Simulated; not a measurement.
# TiS2, PBE +U with spin-orbit coupling: a self-consistent calculation at fixed positions

Program: an electronic-structure code (development build), plane waves with its own PAW datasets. The cell is a crystal's, with a point defect. It was generated, and needn't be a real material.

## Input

Lengths are in Å, energies in eV and positions fractional. Keys for the starting density, mixing and convergence are left out.

```yaml
crystal:
  lattice:
    - [1.783953, 3.10457, -0.017186]
    - [-1.746483, 3.082937, 0.002183]
    - [-0.034651, -0.015496, 6.151161]
  atoms:
    - { symbol: Ti, position: [0.022204, 0.970816, 0.968791], spin: 1, spin_axis: [-0.26298, 0.82433, 0.50132] }
    - { symbol: S, position: [0.384856, 0.330225, 0.23756] }
    - { symbol: S, position: [0.640468, 0.662598, 0.747601] }
kpoints:
  mp_grid: { grid: [6, 6, 3], shift: [0.5, 0.5, 0.5] }
magnetization:
  noncollinear: true
  spin_orbit: true
scf:
  occupations: { method: fermi_dirac }
hamiltonian:
  pseudopotentials: { kind: paw_fr }
  xc: pbe
  hubbard:
    sites: [{ species: Ti, l: d, u_eff: 6.88 }]
    projectors: all-electron-ortho-atomic
basis:
  ecutwfc: 420
```

## Result

- Free energy: -4301.6064 eV per cell, -1433.8688 eV per atom (its zero depends on the PAW datasets)
- Energy extrapolated to zero smearing: -4301.5721 eV per cell
- Valence electrons: 24
- k-points at the start of the run: 108
- Spin: spinor wavefunctions
- Total spin moment of the cell: about (-0.6, 0.1, 0.2) μB

Electrons near each atom are the smooth valence density's integral over a sphere (radii in Å: Ti 1.40, S 1.32). The spheres may overlap, only waves up to 11 Å⁻¹ are summed, and the values aren't ionic charges. The spin moments are the program's own, under a smooth weight round each atom that overlaps its neighbours', so an atom can show some of a neighbour's spin and they needn't add up to the total.

| Atom | Electrons | Spin moment (x, y, z), μB |
|---|---|---|
| Ti 1 | 10.73 | -0.78, 0.14, 0.24 |
| S 2 | 5.17 | 0.15, -0.03, -0.05 |
| S 3 | 5.37 | 0.10, -0.02, -0.03 |

Eigenvalues of the Hubbard occupation matrices (spin and orbital together):

- Ti 1 3d: 0.04 0.06 0.06 0.06 0.07 0.20 0.25 0.27 0.39 0.95

Long-wave Fourier components of the smooth valence density, as its integral over the cell times exp(-iG·r), in electrons:

| h k l | d, Å | Re | Im |
|---|---|---|---|
| 0 0 1 | 6.151 | 10.3 | 2.03 |
| 1 1 0 | 3.094 | 5.83 | 0.38 |
| 1 0 0 | 3.082 | 3.39 | -0.67 |
| 0 0 2 | 3.075 | 1.42 | 2.35 |
| 0 1 0 | 3.050 | 4.36 | 1.31 |
| 1 1 -1 | 2.769 | 2.33 | -0.57 |
| 1 0 -1 | 2.769 | 9.39 | -2.56 |
| 1 1 1 | 2.758 | 10.7 | 1.54 |
| 1 0 1 | 2.742 | 3.29 | 0.45 |
| 0 1 1 | 2.740 | 2.22 | 2.19 |
| 0 1 -1 | 2.725 | 10.3 | -0.14 |
| 1 0 -2 | 2.190 | 6.48 | -3.09 |
| 1 1 -2 | 2.186 | 5.49 | -1.90 |
| 1 1 2 | 2.176 | 5.71 | 2.29 |

A later search on this cell and these settings reached a state 24 meV per atom lower, so the state above isn't the ground state.
